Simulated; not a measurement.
# Se2Ti, revPBE: a self-consistent calculation at fixed positions

Program: an electronic-structure code (development build), plane waves with its own PAW datasets. The cell is strained, with displaced atoms. It was generated, and needn't be a real material.

## Input

Lengths are in Å, energies in eV and positions fractional. Keys for the starting density, mixing and convergence are left out.

```yaml
crystal:
  lattice:
    - [3.504753, -0.053228, 0.006377]
    - [-1.798473, 3.00901, 0.005053]
    - [0.01078, 0.016087, 5.798453]
  atoms:
    - { symbol: Se, position: [0.389612, 0.752369, 0.25314] }
    - { symbol: Se, position: [0.70238, 0.37415, 0.761633] }
    - { symbol: Ti, position: [0.007169, 0.980293, 0.000904] }
kpoints:
  mp_grid: { grid: [6, 6, 3], shift: [0.0, 0.0, 0.5] }
magnetization:
  spin_polarized: false
scf:
  occupations: { method: fermi_dirac }
  lower_state_search: "off"
hamiltonian:
  pseudopotentials: { kind: paw }
  xc: revpbe
basis:
  ecutwfc: 420
```

## Result

- Free energy: -13452.2590 eV per cell, -4484.0863 eV per atom (its zero depends on the PAW datasets)
- Energy extrapolated to zero smearing: -13452.2520 eV per cell
- Valence electrons: 44
- k-points at the start of the run: 56
- Spin: not polarised

Electrons near each atom are the smooth valence density's integral over a sphere (radii in Å: Se 1.40, Ti 1.40). The spheres may overlap, only waves up to 11 Å⁻¹ are summed, and the values aren't ionic charges.

| Atom | Electrons |
|---|---|
| Se 1 | 15.18 |
| Se 2 | 15.24 |
| Ti 3 | 11.34 |

Long-wave Fourier components of the smooth valence density, as its integral over the cell times exp(-iG·r), in electrons:

| h k l | d, Å | Re | Im |
|---|---|---|---|
| 0 0 1 | 5.798 | 11.0 | -0.10 |
| 1 -1 0 | 3.062 | -5.11 | -2.62 |
| 0 1 0 | 2.981 | -0.29 | 4.08 |
| 1 0 0 | 2.981 | -4.32 | 3.13 |
| 0 0 2 | 2.899 | -14.1 | 1.89 |
| 1 -1 1 | 2.708 | 23.0 | -0.15 |
| 1 -1 -1 | 2.707 | -10.3 | -3.74 |
| 1 0 1 | 2.658 | -9.51 | 5.28 |
| 0 1 1 | 2.658 | 23.1 | -7.12 |
| 0 1 -1 | 2.645 | -11.1 | 7.35 |
| 1 0 -1 | 2.645 | 22.3 | -4.16 |
| 1 -1 2 | 2.106 | 15.1 | -0.71 |
| 1 -1 -2 | 2.105 | 13.3 | 0.86 |
| 1 0 2 | 2.085 | 12.7 | -3.32 |

This state isn't known to be the ground state.
